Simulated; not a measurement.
# K4Zr2, a composed functional: a self-consistent calculation at fixed positions

Program: an electronic-structure code (development build), plane waves with its own PAW datasets. The cell matches entry 2310733 of the Crystallography Open Database, at 1.024 times its volume per atom.

## Input

Lengths are in Å, energies in eV and positions fractional. Keys for the starting density, mixing and convergence are left out.

```yaml
crystal:
  lattice:
    - [3.326506, 5.755864, 0.0]
    - [3.326506, -5.755864, 0.0]
    - [0.0, 0.0, -7.015905]
  atoms:
    - { symbol: K, position: [0.6667, 0.3333, 0.75] }
    - { symbol: K, position: [0.3333, 0.6667, 0.25] }
    - { symbol: Zr, position: [0.3333, 0.6667, 0.75] }
    - { symbol: Zr, position: [0.6667, 0.3333, 0.25] }
    - { symbol: K, position: [0.0, 0.0, 0.0] }
    - { symbol: K, position: [0.0, 0.0, 0.5] }
kpoints:
  mp_grid: { grid: [3, 3, 3], shift: [0.5, 0.5, 0.0] }
magnetization:
  spin_polarized: false
scf:
  occupations: { method: fermi_dirac }
  lower_state_search: "off"
hamiltonian:
  pseudopotentials: { kind: paw }
  xc: { exchange: r2scan, correlation: pbe }
basis:
  ecutwfc: 500
```

## Result

- Free energy: -14549.7438 eV per cell, -2424.9573 eV per atom (its zero depends on the PAW datasets)
- Energy extrapolated to zero smearing: -14549.5833 eV per cell
- Valence electrons: 60
- k-points at the start of the run: 8
- Spin: not polarised

Electrons near each atom are the smooth valence density's integral over a sphere (radii in Å: K 1.40, Zr 1.40). The spheres may overlap, only waves up to 11 Å⁻¹ are summed, and the values aren't ionic charges.

| Atom | Electrons |
|---|---|
| K 1 | 7.87 |
| K 2 | 7.87 |
| Zr 3 | 9.69 |
| Zr 4 | 9.69 |
| K 5 | 7.83 |
| K 6 | 7.83 |

Long-wave Fourier components of the smooth valence density, as its integral over the cell times exp(-iG·r), in electrons:

| h k l | d, Å | Re | Im |
|---|---|---|---|
| 0 1 0 | 5.760 | -2.36 | 0.00 |
| 1 0 0 | 5.760 | -2.36 | 0.00 |
| 1 -1 0 | 5.756 | -2.38 | 0.00 |
| 0 1 1 | 4.452 | -2.85 | 0.00 |
| 0 1 -1 | 4.452 | 2.85 | 0.00 |
| 1 0 1 | 4.452 | 2.85 | 0.00 |
| 1 0 -1 | 4.452 | -2.85 | 0.00 |
| 1 -1 1 | 4.450 | -2.84 | 0.00 |
| 1 -1 -1 | 4.450 | 2.84 | 0.00 |
| 0 0 2 | 3.508 | -12.7 | 0.00 |
| 1 1 0 | 3.326 | 34.6 | 0.00 |
| 1 -2 0 | 3.324 | 34.6 | 0.00 |
| 2 -1 0 | 3.324 | 34.6 | 0.00 |
| 0 1 2 | 2.996 | 20.9 | 0.00 |

This state isn't known to be the ground state.
